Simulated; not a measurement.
# BiSb2, a composed functional: a self-consistent calculation at fixed positions

Program: an electronic-structure code (development build), plane waves with its own PAW datasets. The cell is a crystal's, with a point defect. It was generated, and needn't be a real material.

## Input

Lengths are in Å, energies in eV and positions fractional. Keys for the starting density, mixing and convergence are left out.

```yaml
crystal:
  lattice:
    - [1.247902, -4.261216, -0.023202]
    - [1.245065, -1.97339, -3.816963]
    - [7.93733, -0.036865, -0.016501]
  atoms:
    - { symbol: Bi, position: [0.556653, 0.429909, 0.507555] }
    - { symbol: Sb, position: [0.77458, 0.699882, 0.73732] }
    - { symbol: Sb, position: [0.278133, 0.270547, 0.263469] }
kpoints:
  mp_grid: { grid: [5, 5, 3], shift: [0.5, 0.0, 0.0] }
magnetization:
  spin_polarized: false
scf:
  occupations: { method: fermi_dirac }
  lower_state_search: "off"
hamiltonian:
  pseudopotentials: { kind: paw }
  xc:
    exchange: { pbe: { weight: 1.0, kappa: 1.227, mu: 0.1072 } }
    correlation: pbesol
basis:
  ecutwfc: 420
```

## Result

- Free energy: -25001.5079 eV per cell, -8333.8360 eV per atom (its zero depends on the PAW datasets)
- Energy extrapolated to zero smearing: -25001.4404 eV per cell
- Valence electrons: 45
- k-points at the start of the run: 38
- Spin: not polarised

Electrons near each atom are the smooth valence density's integral over a sphere (radii in Å: Bi 1.40, Sb 1.40). The spheres may overlap, only waves up to 11 Å⁻¹ are summed, and the values aren't ionic charges.

| Atom | Electrons |
|---|---|
| Bi 1 | 12.81 |
| Sb 2 | 12.91 |
| Sb 3 | 12.89 |

Long-wave Fourier components of the smooth valence density, as its integral over the cell times exp(-iG·r), in electrons:

| h k l | d, Å | Re | Im |
|---|---|---|---|
| 0 0 1 | 7.501 | -15.4 | 0.63 |
| 1 1 1 | 3.813 | -3.26 | -0.85 |
| 0 1 0 | 3.805 | -13.4 | -4.56 |
| 1 0 0 | 3.772 | -9.30 | 3.42 |
| 0 0 2 | 3.750 | -10.8 | -0.82 |
| 1 1 0 | 3.655 | -10.4 | 2.24 |
| 0 1 1 | 3.647 | -10.6 | 1.86 |
| 1 0 1 | 3.631 | -11.2 | -0.33 |
| 1 1 2 | 3.191 | 25.4 | -1.41 |
| 0 1 -1 | 3.186 | 25.5 | 5.68 |
| 1 0 -1 | 3.159 | 25.9 | -5.49 |
| 1 1 -1 | 2.930 | -10.1 | -0.83 |
| 0 1 2 | 2.926 | -0.64 | -2.02 |
| 1 0 2 | 2.924 | -3.88 | 2.81 |

This state isn't known to be the ground state.
